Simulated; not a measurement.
# F2Eu, r2SCAN: a self-consistent calculation at fixed positions

Program: an electronic-structure code (development build), plane waves with its own PAW datasets. The cell is a crystal's, with a point defect. It was generated, and needn't be a real material.

## Input

Lengths are in Å, energies in eV and positions fractional. Keys for the starting density, mixing and convergence are left out.

```yaml
crystal:
  lattice:
    - [-0.063759, 3.01685, 3.116314]
    - [2.903435, 0.085556, 2.966999]
    - [2.82953, 2.79363, 0.159461]
  atoms:
    - { symbol: F, position: [0.97415, 0.001074, 0.981286] }
    - { symbol: F, position: [0.260165, 0.31439, 0.210266] }
    - { symbol: Eu, position: [0.782468, 0.811764, 0.719834] }
kpoints:
  mp_grid: { grid: [5, 6, 6], shift: [0.0, 0.0, 0.5] }
magnetization:
  spin_polarized: false
scf:
  occupations: { method: fermi_dirac }
  lower_state_search: standard
hamiltonian:
  pseudopotentials: { kind: paw }
  xc: r2scan
basis:
  ecutwfc: 500
```

## Result

- Free energy: -10396.9310 eV per cell, -3465.6437 eV per atom (its zero depends on the PAW datasets)
- Energy extrapolated to zero smearing: -10396.8688 eV per cell
- Valence electrons: 31
- k-points at the start of the run: 90
- Spin: not polarised

Electrons near each atom are the smooth valence density's integral over a sphere (radii in Å: F 0.96, Eu 1.40). The spheres may overlap, only waves up to 11 Å⁻¹ are summed, and the values aren't ionic charges.

| Atom | Electrons |
|---|---|
| F 1 | 6.78 |
| F 2 | 6.69 |
| Eu 3 | 14.71 |

Long-wave Fourier components of the smooth valence density, as its integral over the cell times exp(-iG·r), in electrons:

| h k l | d, Å | Re | Im |
|---|---|---|---|
| 1 0 0 | 3.523 | 7.73 | 5.79 |
| 1 1 1 | 3.419 | 2.75 | -2.51 |
| 0 1 0 | 3.291 | 7.49 | 4.31 |
| 0 0 1 | 3.178 | 5.17 | 5.13 |
| 1 1 0 | 2.949 | -7.48 | 8.69 |
| 0 1 1 | 2.896 | -9.25 | 3.29 |
| 1 0 1 | 2.848 | -9.44 | 0.62 |
| 2 1 1 | 2.167 | 13.8 | -3.23 |
| 1 -1 0 | 2.081 | 14.4 | 3.30 |
| 1 2 1 | 2.074 | 11.9 | -5.85 |
| 1 0 -1 | 2.059 | 13.9 | -3.49 |
| 1 1 2 | 1.983 | 13.4 | 0.39 |
| 0 1 -1 | 1.948 | 11.8 | -5.97 |
| 2 1 0 | 1.829 | 1.56 | 0.57 |

This state isn't known to be the ground state.
